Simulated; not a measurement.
# H6ZnTl5Dy6, a composed functional: a self-consistent calculation at fixed positions

Program: an electronic-structure code (development build), plane waves with its own PAW datasets. The cell is a crystal's, with a point defect. It was generated, and needn't be a real material.

## Input

Lengths are in Å, energies in eV and positions fractional. Keys for the starting density, mixing and convergence are left out.

```yaml
crystal:
  lattice:
    - [7.429583, 0.055276, 0.08147]
    - [-3.627558, 6.325274, 3.542202]
    - [0.078726, 0.026447, 7.11847]
  atoms:
    - { symbol: H, position: [0.024893, 0.002045, 0.249256] }
    - { symbol: H, position: [0.005671, 0.012332, 0.759297] }
    - { symbol: H, position: [0.350136, 0.673956, 0.164328] }
    - { symbol: H, position: [0.325062, 0.631119, 0.712074] }
    - { symbol: H, position: [0.65157, 0.328173, 0.355367] }
    - { symbol: H, position: [0.676071, 0.368847, 0.849088] }
    - { symbol: Zn, position: [0.272836, 0.996044, 0.017072] }
    - { symbol: Tl, position: [0.246282, 0.980443, 0.524022] }
    - { symbol: Tl, position: [0.776068, 0.748718, 0.103987] }
    - { symbol: Tl, position: [0.752702, 0.764066, 0.605378] }
    - { symbol: Tl, position: [0.005702, 0.258791, 0.35635] }
    - { symbol: Tl, position: [0.015464, 0.247971, 0.854969] }
    - { symbol: Dy, position: [0.594254, 0.02073, 0.235625] }
    - { symbol: Dy, position: [0.59324, 0.008935, 0.756131] }
    - { symbol: Dy, position: [0.447818, 0.43138, 0.998603] }
    - { symbol: Dy, position: [0.413631, 0.410705, 0.563416] }
    - { symbol: Dy, position: [0.023659, 0.588888, 0.474032] }
    - { symbol: Dy, position: [0.041816, 0.616299, 0.929051] }
kpoints:
  mp_grid: { grid: [3, 3, 3], shift: [0.0, 0.5, 0.5] }
magnetization:
  spin_polarized: false
scf:
  occupations: { method: fermi_dirac, width: 0.0438 }
  lower_state_search: "off"
hamiltonian:
  pseudopotentials: { kind: paw }
  xc:
    exchange: { pbe: { weight: 1.0, kappa: 1.229, mu: 0.2214 } }
    correlation: { pbe: { weight: 1.0, beta: 0.0668 } }
basis:
  ecutwfc: 420
```

## Result

- Free energy: -124376.8043 eV per cell, -6909.8225 eV per atom (its zero depends on the PAW datasets)
- Energy extrapolated to zero smearing: -124376.1471 eV per cell
- Valence electrons: 203
- k-points at the start of the run: 14
- Spin: not polarised

Electrons near each atom are the smooth valence density's integral over a sphere (radii in Å: H 0.66, Zn 1.40, Tl 1.40, Dy 1.40). The spheres may overlap, only waves up to 11 Å⁻¹ are summed, and the values aren't ionic charges.

| Atom | Electrons |
|---|---|
| H 1 | 0.53 |
| H 2 | 0.56 |
| H 3 | 0.55 |
| H 4 | 0.59 |
| H 5 | 0.56 |
| H 6 | 0.59 |
| Zn 7 | 11.20 |
| Tl 8 | 11.48 |
| Tl 9 | 11.41 |
| Tl 10 | 11.49 |
| Tl 11 | 11.41 |
| Tl 12 | 11.50 |
| Dy 13 | 17.91 |
| Dy 14 | 17.93 |
| Dy 15 | 17.98 |
| Dy 16 | 17.94 |
| Dy 17 | 17.96 |
| Dy 18 | 18.00 |

Long-wave Fourier components of the smooth valence density, as its integral over the cell times exp(-iG·r), in electrons:

| h k l | d, Å | Re | Im |
|---|---|---|---|
| 1 0 0 | 6.451 | -3.84 | -3.93 |
| 1 -1 0 | 6.368 | -7.26 | -1.28 |
| 0 1 0 | 6.339 | -1.80 | 2.62 |
| 0 1 1 | 6.225 | 1.13 | -5.80 |
| 0 0 1 | 6.187 | 2.41 | 12.5 |
| 1 0 1 | 5.196 | -1.15 | -0.54 |
| 1 -1 -1 | 5.083 | 1.06 | -7.22 |
| 1 1 1 | 4.050 | -2.82 | 0.83 |
| 1 -1 1 | 3.988 | 0.71 | 1.12 |
| 1 0 -1 | 3.975 | -11.3 | 2.67 |
| 1 -2 -1 | 3.956 | 1.85 | 3.17 |
| 2 -1 0 | 3.714 | -49.9 | -6.23 |
| 1 1 0 | 3.697 | -37.8 | 30.0 |
| 1 -2 0 | 3.650 | -53.3 | 18.1 |

This state isn't known to be the ground state.
